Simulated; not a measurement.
# Yb2Co2H2, PBE +U: a self-consistent calculation at fixed positions

Program: an electronic-structure code (development build), plane waves with its own PAW datasets. The cell is a known structure type with other elements put in, at an estimated volume. It was generated, and needn't be a real material.

## Input

Lengths are in Å, energies in eV and positions fractional. Keys for the starting density, mixing and convergence are left out.

```yaml
crystal:
  lattice:
    - [4.1194127, 0.0, 0.0]
    - [-2.05970635, 3.56752029, 0.0]
    - [0.0, 0.0, 5.17946766]
  atoms:
    - { symbol: Yb, position: [0.3333, 0.6667, 0.75], spin: 1.0 }
    - { symbol: Yb, position: [0.6666, 0.3333, 0.25], spin: 1.0 }
    - { symbol: Co, position: [0.3333, 0.6667, 0.25], spin: 3.0 }
    - { symbol: Co, position: [0.6666, 0.3333, 0.75], spin: 3.0 }
    - { symbol: H, position: [0.0, 0.0, 0.0] }
    - { symbol: H, position: [0.0, 0.0, 0.5] }
kpoints:
  mp_grid: { grid: [5, 5, 4], shift: [0.0, 0.0, 0.5] }
magnetization:
  spin_polarized: true
scf:
  occupations: { method: fermi_dirac, width: 0.0792 }
hamiltonian:
  pseudopotentials: { kind: paw }
  xc: pbe
  hubbard:
    projectors: atomic
    sites:
      - { species: Co, l: d, u_eff: 2.87 }
      - { species: Yb, l: f, u_eff: 2.97 }
basis:
  ecutwfc: 420
```

## Result

- Free energy: -37864.2005 eV per cell, -6310.7001 eV per atom (its zero depends on the PAW datasets)
- Energy extrapolated to zero smearing: -37864.1603 eV per cell
- Valence electrons: 84
- k-points at the start of the run: 50 (the crystal's symmetry wasn't imposed)
- Spin: collinear
- Total spin moment of the cell: about 2.4 μB

Electrons near each atom are the smooth valence density's integral over a sphere (radii in Å: Yb 1.40, Co 1.39, H 0.66). The spheres may overlap, only waves up to 11 Å⁻¹ are summed, and the values aren't ionic charges. The spin moments are the program's own, from other spheres that don't overlap.

| Atom | Electrons | Spin moment, μB |
|---|---|---|
| Yb 1 | 22.65 | 0.10 |
| Yb 2 | 22.65 | 0.10 |
| Co 3 | 16.96 | 1.15 |
| Co 4 | 16.96 | 1.15 |
| H 5 | 0.53 | 0.05 |
| H 6 | 0.53 | 0.05 |

Long-wave Fourier components of the smooth valence density, as its integral over the cell times exp(-iG·r), in electrons:

| h k l | d, Å | Re | Im |
|---|---|---|---|
| 0 1 0 | 3.567 | -30.3 | -0.01 |
| 1 0 0 | 3.567 | -30.3 | -0.01 |
| 1 -1 0 | 3.567 | -30.3 | 0.00 |
| 0 1 1 | 2.938 | -6.44 | -0.02 |
| 0 1 -1 | 2.938 | 6.48 | 0.01 |
| 1 0 1 | 2.938 | 6.41 | 0.00 |
| 1 0 -1 | 2.938 | -6.49 | 0.00 |
| 1 -1 1 | 2.938 | -6.44 | 0.02 |
| 1 -1 -1 | 2.938 | 6.47 | -0.01 |
| 0 0 2 | 2.590 | -52.1 | 0.00 |
| 0 1 2 | 2.096 | 23.4 | 0.03 |
| 0 1 -2 | 2.096 | 23.4 | 0.00 |
| 1 0 2 | 2.096 | 23.4 | 0.01 |
| 1 0 -2 | 2.096 | 23.4 | 0.01 |

This state isn't known to be the ground state.
